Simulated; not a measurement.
# ZnO2Ca2Cl2, r2SCAN: a self-consistent calculation at fixed positions

Program: an electronic-structure code (development build), plane waves with its own PAW datasets. The cell is a known structure type with other elements put in, then strained and with its atoms displaced. It was generated, and needn't be a real material.

## Input

Lengths are in Å, energies in eV and positions fractional. Keys for the starting density, mixing and convergence are left out.

```yaml
crystal:
  lattice:
    - [-0.000679, 3.883533, -0.077255]
    - [3.832932, -0.000679, -0.049507]
    - [2.01201, 2.09105, -7.584484]
  atoms:
    - { symbol: Zn, position: [0.004369, 0.980107, 0.994526] }
    - { symbol: O, position: [0.512384, 0.070655, 0.958232] }
    - { symbol: O, position: [0.057684, 0.509888, 0.959517] }
    - { symbol: Ca, position: [0.346837, 0.377457, 0.208561] }
    - { symbol: Ca, position: [0.636174, 0.627623, 0.795426] }
    - { symbol: Cl, position: [0.202815, 0.241107, 0.623229] }
    - { symbol: Cl, position: [0.844379, 0.828197, 0.397251] }
kpoints:
  mp_grid: { grid: [5, 5, 3], shift: [0.5, 0.5, 0.0] }
magnetization:
  spin_polarized: false
scf:
  occupations: { method: gaussian, width: 0.0382 }
  lower_state_search: "off"
hamiltonian:
  pseudopotentials: { kind: paw }
  xc: r2scan
basis:
  ecutwfc: 500
```

## Result

- Free energy: -10284.1171 eV per cell, -1469.1596 eV per atom (its zero depends on the PAW datasets)
- Energy extrapolated to zero smearing: -10284.1171 eV per cell
- Valence electrons: 58
- k-points at the start of the run: 38
- Spin: not polarised

Electrons near each atom are the smooth valence density's integral over a sphere (radii in Å: Zn 1.40, O 0.95, Ca 1.40, Cl 1.28). The spheres may overlap, only waves up to 11 Å⁻¹ are summed, and the values aren't ionic charges.

| Atom | Electrons |
|---|---|
| Zn 1 | 12.05 |
| O 2 | 5.77 |
| O 3 | 5.77 |
| Ca 4 | 8.38 |
| Ca 5 | 8.68 |
| Cl 6 | 6.29 |
| Cl 7 | 6.26 |

Long-wave Fourier components of the smooth valence density, as its integral over the cell times exp(-iG·r), in electrons:

| h k l | d, Å | Re | Im |
|---|---|---|---|
| 0 0 1 | 7.515 | 17.6 | 4.07 |
| 1 0 1 | 3.795 | -0.54 | -2.47 |
| 0 0 2 | 3.757 | 8.42 | 5.84 |
| 0 1 1 | 3.736 | 1.41 | -1.19 |
| 1 0 0 | 3.722 | 4.81 | -2.68 |
| 0 1 0 | 3.691 | 1.88 | -1.10 |
| 1 0 2 | 3.129 | 4.21 | 0.64 |
| 0 1 2 | 3.082 | 5.10 | 2.08 |
| 1 0 -1 | 3.011 | 7.97 | -0.49 |
| 0 1 -1 | 3.007 | 7.14 | 0.27 |
| 1 -1 0 | 2.728 | 16.0 | -0.36 |
| 1 1 1 | 2.725 | 14.6 | 0.59 |
| 1 1 2 | 2.601 | 1.85 | 3.07 |
| 1 -1 1 | 2.573 | -0.63 | -2.93 |

This state isn't known to be the ground state.
